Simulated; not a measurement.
# PtSr2Br3, PBE: a self-consistent calculation at fixed positions

Program: an electronic-structure code (development build), plane waves with its own PAW datasets. The cell is a known structure type with other elements put in, then strained and with its atoms displaced. It was generated, and needn't be a real material.

## Input

Lengths are in Å, energies in eV and positions fractional. Keys for the starting density, mixing and convergence are left out.

```yaml
crystal:
  lattice:
    - [0.004041, 4.813574, 0.00108]
    - [4.281252, 0.003586, 0.000722]
    - [2.141335, 2.406839, -7.744199]
  atoms:
    - { symbol: Pt, position: [0.519483, 0.013154, 0.013145] }
    - { symbol: Sr, position: [0.165521, 0.605078, 0.692375] }
    - { symbol: Sr, position: [0.863304, 0.345176, 0.283865] }
    - { symbol: Br, position: [0.304713, 0.86495, 0.328728] }
    - { symbol: Br, position: [0.616235, 0.172169, 0.694918] }
    - { symbol: Br, position: [0.988569, 0.021244, 0.983876] }
kpoints:
  mp_grid: { grid: [4, 4, 3], shift: [0.0, 0.5, 0.5] }
magnetization:
  spin_polarized: false
scf:
  occupations: { method: fermi_dirac }
  lower_state_search: "off"
hamiltonian:
  pseudopotentials: { kind: paw }
  xc: pbe
basis:
  ecutwfc: 420
```

## Result

- Free energy: -27965.1798 eV per cell, -4660.8633 eV per atom (its zero depends on the PAW datasets)
- Energy extrapolated to zero smearing: -27965.1410 eV per cell
- Valence electrons: 59
- k-points at the start of the run: 24
- Spin: not polarised

Electrons near each atom are the smooth valence density's integral over a sphere (radii in Å: Pt 1.40, Sr 1.40, Br 1.40). The spheres may overlap, only waves up to 11 Å⁻¹ are summed, and the values aren't ionic charges.

| Atom | Electrons |
|---|---|
| Pt 1 | 17.33 |
| Sr 2 | 8.09 |
| Sr 3 | 8.03 |
| Br 4 | 6.29 |
| Br 5 | 6.26 |
| Br 6 | 6.59 |

Long-wave Fourier components of the smooth valence density, as its integral over the cell times exp(-iG·r), in electrons:

| h k l | d, Å | Re | Im |
|---|---|---|---|
| 0 0 1 | 7.745 | 12.9 | -0.74 |
| 1 0 0 | 4.597 | -7.01 | 0.06 |
| 1 0 1 | 4.596 | -6.18 | 2.74 |
| 0 1 0 | 4.127 | 14.4 | -3.65 |
| 0 1 1 | 4.126 | 16.1 | -4.74 |
| 0 0 2 | 3.873 | 1.99 | -2.07 |
| 1 0 -1 | 3.522 | -12.2 | 4.43 |
| 1 0 2 | 3.520 | -11.4 | 4.74 |
| 0 1 -1 | 3.296 | 17.4 | 0.28 |
| 0 1 2 | 3.295 | 17.7 | 2.12 |
| 1 1 1 | 3.202 | -24.0 | 1.62 |
| 1 -1 0 | 3.196 | -23.8 | 1.24 |
| 1 1 0 | 2.959 | -3.89 | 2.43 |
| 1 1 2 | 2.958 | -1.36 | 4.94 |

This state isn't known to be the ground state.
